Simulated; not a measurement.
# Co4Se8, LDA +U: a self-consistent calculation at fixed positions

Program: an electronic-structure code (development build), plane waves with its own PAW datasets. The cell is a known structure type with other elements put in, at an estimated volume. It was generated, and needn't be a real material.

## Input

Lengths are in Å, energies in eV and positions fractional. Keys for the starting density, mixing and convergence are left out.

```yaml
crystal:
  lattice:
    - [6.357287, 0.0, 0.0]
    - [0.0, 6.357287, 0.0]
    - [0.0, 0.0, 6.357287]
  atoms:
    - { symbol: Co, position: [0.0, 0.0, 0.0] }
    - { symbol: Co, position: [0.5, 0.0, 0.5] }
    - { symbol: Co, position: [0.5, 0.5, 0.0] }
    - { symbol: Co, position: [0.0, 0.5, 0.5] }
    - { symbol: Se, position: [0.393, 0.393, 0.393] }
    - { symbol: Se, position: [0.107, 0.607, 0.893] }
    - { symbol: Se, position: [0.893, 0.107, 0.607] }
    - { symbol: Se, position: [0.607, 0.893, 0.107] }
    - { symbol: Se, position: [0.607, 0.607, 0.607] }
    - { symbol: Se, position: [0.893, 0.393, 0.107] }
    - { symbol: Se, position: [0.107, 0.893, 0.393] }
    - { symbol: Se, position: [0.393, 0.107, 0.893] }
kpoints:
  mp_grid: { grid: [3, 3, 3], shift: [0.0, 0.0, 0.0] }
magnetization:
  spin_polarized: false
scf:
  occupations: { method: fermi_dirac }
  lower_state_search: "off"
hamiltonian:
  pseudopotentials: { kind: paw }
  xc: lda
  hubbard:
    projectors: all-electron-ortho-atomic
    sites: [{ species: Co, l: d, u_eff: 4.89 }]
basis:
  ecutwfc: 420
```

## Result

- Free energy: -63302.7596 eV per cell, -5275.2300 eV per atom (its zero depends on the PAW datasets)
- Energy extrapolated to zero smearing: -63302.5481 eV per cell
- Valence electrons: 196
- k-points at the start of the run: 4
- Spin: not polarised

Electrons near each atom are the smooth valence density's integral over a sphere (radii in Å: Co 1.39, Se 1.40). The spheres may overlap, only waves up to 11 Å⁻¹ are summed, and the values aren't ionic charges.

| Atom | Electrons |
|---|---|
| Co 1 | 16.27 |
| Co 2 | 16.27 |
| Co 3 | 16.27 |
| Co 4 | 16.27 |
| Se 5 | 14.89 |
| Se 6 | 14.89 |
| Se 7 | 14.89 |
| Se 8 | 14.89 |
| Se 9 | 14.89 |
| Se 10 | 14.89 |
| Se 11 | 14.89 |
| Se 12 | 14.89 |

Eigenvalues of the Hubbard occupation matrices (for one spin):

- Co 1 3d: 0.52 0.52 0.97 0.97 0.97
- Co 2 3d: 0.52 0.52 0.97 0.97 0.97
- Co 3 3d: 0.52 0.52 0.97 0.97 0.97
- Co 4 3d: 0.52 0.52 0.97 0.97 0.97

Long-wave Fourier components of the smooth valence density, as its integral over the cell times exp(-iG·r), in electrons:

| h k l | d, Å | Re | Im |
|---|---|---|---|
| 1 1 1 | 3.670 | 8.79 | 0.00 |
| 1 1 -1 | 3.670 | 8.79 | 0.00 |
| 1 -1 1 | 3.670 | 8.79 | 0.00 |
| 1 -1 -1 | 3.670 | 8.79 | 0.00 |
| 0 0 2 | 3.179 | 71.9 | 0.00 |
| 0 2 0 | 3.179 | 71.9 | 0.00 |
| 2 0 0 | 3.179 | 71.9 | 0.00 |
| 0 2 1 | 2.843 | 50.6 | 0.00 |
| 0 2 -1 | 2.843 | -50.6 | 0.00 |
| 1 0 2 | 2.843 | 50.6 | 0.00 |
| 1 0 -2 | 2.843 | -50.6 | 0.00 |
| 2 1 0 | 2.843 | 50.6 | 0.00 |
| 2 -1 0 | 2.843 | -50.6 | 0.00 |
| 1 1 2 | 2.595 | -37.2 | 0.00 |

A later search on this cell and these settings reached a state 8.3 meV per atom lower, so the state above isn't the ground state.
